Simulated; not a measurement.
# ZrI3F2, PBE: a self-consistent calculation at fixed positions

Program: an electronic-structure code (development build), plane waves with its own PAW datasets. The system is an isolated atom, molecule or cluster in a periodic box.

## Input

Lengths are in Å, energies in eV and positions fractional. Keys for the starting density, mixing and convergence are left out.

```yaml
crystal:
  lattice:
    - [15.522694, 0.0, 0.0]
    - [0.0, 15.522694, 0.0]
    - [0.0, 0.0, 15.522694]
  atoms:
    - { symbol: Zr, position: [0.5, 0.5, 0.5] }
    - { symbol: I, position: [0.703912919, 0.5, 0.5] }
    - { symbol: I, position: [0.39804354, 0.676593768, 0.5] }
    - { symbol: I, position: [0.39804354, 0.323406232, 0.5] }
    - { symbol: F, position: [0.5, 0.5, 0.644789369] }
    - { symbol: F, position: [0.5, 0.5, 0.355210631] }
kpoints:
  mp_grid: { grid: [1, 1, 1], shift: [0.0, 0.0, 0.0] }
magnetization:
  spin_polarized: false
scf:
  occupations: { method: fermi_dirac }
  lower_state_search: "off"
hamiltonian:
  pseudopotentials: { kind: paw }
  xc: pbe
total_charge: -1
basis:
  ecutwfc: 420
```

## Result

- Free energy: -28346.3604 eV per cell, -4724.3934 eV per atom (its zero depends on the PAW datasets)
- Energy extrapolated to zero smearing: -28346.3603 eV per cell
- Valence electrons: 78
- k-points at the start of the run: 1
- Spin: not polarised

Electrons near each atom are the smooth valence density's integral over a sphere (radii in Å: Zr 1.40, I 1.40, F 0.96). The spheres may overlap, only waves up to 11 Å⁻¹ are summed, and the values aren't ionic charges.

| Atom | Electrons |
|---|---|
| Zr 1 | 9.48 |
| I 2 | 15.04 |
| I 3 | 15.04 |
| I 4 | 15.04 |
| F 5 | 6.60 |
| F 6 | 6.60 |

Long-wave Fourier components of the smooth valence density, as its integral over the cell times exp(-iG·r), in electrons:

| h k l | d, Å | Re | Im |
|---|---|---|---|
| 0 0 1 | 15.523 | -70.5 | 0.00 |
| 0 1 0 | 15.523 | -57.5 | 0.00 |
| 1 0 0 | 15.523 | -57.4 | -3.98 |
| 0 1 1 | 10.976 | 50.6 | 0.00 |
| 0 1 -1 | 10.976 | 50.6 | 0.00 |
| 1 0 1 | 10.976 | 50.6 | 3.89 |
| 1 0 -1 | 10.976 | 50.6 | 3.89 |
| 1 1 0 | 10.976 | 41.5 | -7.00 |
| 1 -1 0 | 10.976 | 41.5 | -7.00 |
| 1 1 1 | 8.962 | -35.1 | 6.83 |
| 1 1 -1 | 8.962 | -35.1 | 6.83 |
| 1 -1 1 | 8.962 | -35.1 | 6.83 |
| 1 -1 -1 | 8.962 | -35.1 | 6.83 |
| 0 0 2 | 7.761 | 53.5 | 0.00 |

This state isn't known to be the ground state.
